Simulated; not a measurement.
# PdCs2I6, r2SCAN: a self-consistent calculation at fixed positions

Program: an electronic-structure code (development build), plane waves with its own PAW datasets. The cell is strained, with displaced atoms. It was generated, and needn't be a real material.

## Input

Lengths are in Å, energies in eV and positions fractional. Keys for the starting density, mixing and convergence are left out.

```yaml
crystal:
  lattice:
    - [-4.433487, 4.60771, 4.554097]
    - [4.475061, -4.435741, 4.427272]
    - [4.38668, 4.388934, -4.386836]
  atoms:
    - { symbol: Pd, position: [0.950958, 0.966483, 0.994067] }
    - { symbol: Cs, position: [0.779464, 0.226159, 0.517573] }
    - { symbol: Cs, position: [0.248733, 0.704875, 0.427246] }
    - { symbol: I, position: [0.745663, 0.75762, 0.598017] }
    - { symbol: I, position: [0.814453, 0.179729, 0.992403] }
    - { symbol: I, position: [0.214487, 0.239752, 0.465758] }
    - { symbol: I, position: [0.160383, 0.796989, 0.964563] }
    - { symbol: I, position: [0.706722, 0.669903, 0.045279] }
    - { symbol: I, position: [0.284834, 0.264595, 0.964813] }
kpoints:
  mp_grid: { grid: [3, 3, 3], shift: [0.5, 0.0, 0.5] }
magnetization:
  spin_polarized: false
scf:
  occupations: { method: fermi_dirac }
  lower_state_search: "off"
hamiltonian:
  pseudopotentials: { kind: paw }
  xc: r2scan
basis:
  ecutwfc: 500
```

## Result

- Free energy: -63531.2030 eV per cell, -7059.0226 eV per atom (its zero depends on the PAW datasets)
- Energy extrapolated to zero smearing: -63531.1619 eV per cell
- Valence electrons: 138
- k-points at the start of the run: 14
- Spin: not polarised

Electrons near each atom are the smooth valence density's integral over a sphere (radii in Å: Pd 1.40, Cs 1.40, I 1.40). The spheres may overlap, only waves up to 11 Å⁻¹ are summed, and the values aren't ionic charges.

| Atom | Electrons |
|---|---|
| Pd 1 | 17.79 |
| Cs 2 | 6.69 |
| Cs 3 | 6.69 |
| I 4 | 15.17 |
| I 5 | 15.39 |
| I 6 | 15.09 |
| I 7 | 15.23 |
| I 8 | 15.05 |
| I 9 | 15.02 |

Long-wave Fourier components of the smooth valence density, as its integral over the cell times exp(-iG·r), in electrons:

| h k l | d, Å | Re | Im |
|---|---|---|---|
| 1 0 0 | 6.476 | 26.2 | 5.98 |
| 1 -1 0 | 6.346 | 42.4 | 3.69 |
| 0 1 0 | 6.336 | 18.7 | 2.11 |
| 0 0 1 | 6.278 | 34.8 | 6.86 |
| 1 0 -1 | 6.276 | 23.9 | 5.20 |
| 0 1 -1 | 6.236 | 21.1 | 0.39 |
| 1 -1 1 | 4.496 | 9.63 | -4.86 |
| 1 1 -1 | 4.488 | 34.9 | 11.2 |
| 1 -1 -1 | 4.431 | 6.51 | -12.7 |
| 2 -1 0 | 3.715 | -13.1 | 5.18 |
| 1 1 0 | 3.710 | 0.03 | 3.49 |
| 1 0 1 | 3.700 | 10.3 | 7.82 |
| 2 0 -1 | 3.699 | 7.25 | 12.6 |
| 2 -1 -1 | 3.658 | -15.4 | 10.6 |

This state isn't known to be the ground state.
